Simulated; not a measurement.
# Mn2O4H2, LDA: a self-consistent calculation at fixed positions

Program: an electronic-structure code (development build), plane waves with its own PAW datasets. The cell is a known structure type with other elements put in, at an estimated volume. It was generated, and needn't be a real material.

## Input

Lengths are in Å, energies in eV and positions fractional. Keys for the starting density, mixing and convergence are left out.

```yaml
crystal:
  lattice:
    - [2.86459283, 0.0, 0.0]
    - [1.43229642, -6.09572659, 0.0]
    - [0.0, 0.0, -3.69428881]
  atoms:
    - { symbol: Mn, position: [0.6834, 0.6332, 0.75], spin: 4.5, spin_axis: [1.0, 0.0, 0.0] }
    - { symbol: Mn, position: [0.3166, 0.3668, 0.25], spin: 4.5, spin_axis: [-0.5, 0.86602, 0.0] }
    - { symbol: O, position: [0.2901, 0.4198, 0.7687] }
    - { symbol: O, position: [0.7099, 0.5802, 0.2687] }
    - { symbol: O, position: [0.0818, 0.8364, 0.7656] }
    - { symbol: O, position: [0.9182, 0.1636, 0.2656] }
    - { symbol: H, position: [0.0202, 0.9596, 0.6196] }
    - { symbol: H, position: [0.9798, 0.0404, 0.1196] }
kpoints:
  mp_grid: { grid: [6, 3, 5], shift: [0.5, 0.5, 0.5] }
magnetization:
  noncollinear: true
  spin_orbit: false
scf:
  occupations: { method: fermi_dirac }
hamiltonian:
  pseudopotentials: { kind: paw }
  xc: lda
basis:
  ecutwfc: 420
```

## Result

- Free energy: -9935.3046 eV per cell, -1241.9131 eV per atom (its zero depends on the PAW datasets)
- Energy extrapolated to zero smearing: -9935.2507 eV per cell
- Valence electrons: 56
- k-points at the start of the run: 27
- Spin: spinor wavefunctions
- Total spin moment of the cell: about (2.0, 3.5, 0.0) μB

Electrons near each atom are the smooth valence density's integral over a sphere (radii in Å: Mn 1.40, O 0.95, H 0.66). The spheres may overlap, only waves up to 11 Å⁻¹ are summed, and the values aren't ionic charges. The spin moments are the program's own, under a smooth weight round each atom that overlaps its neighbours', so an atom can show some of a neighbour's spin and they needn't add up to the total.

| Atom | Electrons | Spin moment (x, y, z), μB |
|---|---|---|
| Mn 1 | 16.13 | 0.91, 1.56, 0.00 |
| Mn 2 | 16.13 | 0.90, 1.57, 0.00 |
| O 3 | 5.81 | 0.22, 0.38, 0.00 |
| O 4 | 5.81 | 0.22, 0.38, 0.00 |
| O 5 | 5.95 | 0.12, 0.21, 0.00 |
| O 6 | 5.95 | 0.12, 0.21, 0.00 |
| H 7 | 1.17 | 0.02, 0.04, 0.00 |
| H 8 | 1.17 | 0.02, 0.04, 0.00 |

Long-wave Fourier components of the smooth valence density, as the integral over the cell of the density times exp(-iG·r), in electrons:

| h k l | d, Å | Re | Im |
|---|---|---|---|
| 0 1 0 | 6.096 | -20.4 | 0.00 |
| 0 1 1 | 3.159 | -19.4 | 0.03 |
| 0 1 -1 | 3.159 | 19.4 | 0.03 |
| 0 2 0 | 3.048 | -0.71 | 0.00 |
| 1 0 0 | 2.789 | -1.75 | 0.00 |
| 1 1 0 | 2.789 | -1.75 | 0.00 |
| 0 2 1 | 2.351 | 4.41 | 1.13 |
| 0 2 -1 | 2.351 | -4.41 | 1.13 |
| 1 2 0 | 2.341 | 22.4 | 0.00 |
| 1 -1 0 | 2.341 | 22.4 | 0.00 |
| 1 1 1 | 2.226 | 5.15 | 1.04 |
| 1 1 -1 | 2.226 | -5.15 | 1.04 |
| 1 0 1 | 2.226 | -5.15 | -1.04 |
| 1 0 -1 | 2.226 | 5.15 | -1.04 |

This state isn't known to be the ground state.
